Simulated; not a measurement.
# SnInPd2, PBE: a self-consistent calculation at fixed positions

Program: an electronic-structure code (development build), plane waves with its own PAW datasets. The cell is a known structure type with other elements put in, then strained and with its atoms displaced. It was generated, and needn't be a real material.

## Input

Lengths are in Å, energies in eV and positions fractional. Keys for the starting density, mixing and convergence are left out.

```yaml
crystal:
  lattice:
    - [0.008864, 3.318791, 3.180614]
    - [3.354394, -0.013615, 3.203093]
    - [3.391448, 3.378325, -0.05067]
  atoms:
    - { symbol: Sn, position: [0.998468, 0.003854, 0.002785] }
    - { symbol: In, position: [0.484411, 0.517833, 0.496569] }
    - { symbol: Pd, position: [0.242977, 0.258039, 0.256536] }
    - { symbol: Pd, position: [0.744419, 0.751713, 0.747536] }
kpoints:
  mp_grid: { grid: [5, 5, 5], shift: [0.0, 0.5, 0.5] }
magnetization:
  spin_polarized: false
scf:
  occupations: { method: fermi_dirac }
  lower_state_search: "off"
hamiltonian:
  pseudopotentials: { kind: paw }
  xc: pbe
basis:
  ecutwfc: 420
```

## Result

- Free energy: -25569.4672 eV per cell, -6392.3668 eV per atom (its zero depends on the PAW datasets)
- Energy extrapolated to zero smearing: -25569.4443 eV per cell
- Valence electrons: 63
- k-points at the start of the run: 63
- Spin: not polarised

Electrons near each atom are the smooth valence density's integral over a sphere (radii in Å: Sn 1.40, In 1.40, Pd 1.40). The spheres may overlap, only waves up to 11 Å⁻¹ are summed, and the values aren't ionic charges.

| Atom | Electrons |
|---|---|
| Sn 1 | 12.27 |
| In 2 | 11.52 |
| Pd 3 | 17.31 |
| Pd 4 | 17.31 |

Long-wave Fourier components of the smooth valence density, as its integral over the cell times exp(-iG·r), in electrons:

| h k l | d, Å | Re | Im |
|---|---|---|---|
| 0 0 1 | 3.881 | -0.09 | -0.36 |
| 0 1 0 | 3.824 | 0.20 | 0.79 |
| 1 1 1 | 3.800 | 1.87 | -0.38 |
| 1 0 0 | 3.789 | 0.85 | -0.78 |
| 0 1 1 | 3.368 | -8.16 | -0.02 |
| 1 0 1 | 3.354 | -8.22 | 0.24 |
| 1 1 0 | 3.216 | -8.00 | -0.46 |
| 1 1 2 | 2.393 | 31.2 | -0.46 |
| 1 -1 0 | 2.361 | 30.5 | 2.74 |
| 0 1 -1 | 2.348 | 30.5 | -1.15 |
| 1 0 -1 | 2.336 | 30.3 | 1.57 |
| 1 2 1 | 2.317 | 29.9 | -1.57 |
| 2 1 1 | 2.296 | 29.7 | 1.10 |
| 0 1 2 | 2.038 | 1.65 | -0.04 |

This state isn't known to be the ground state.
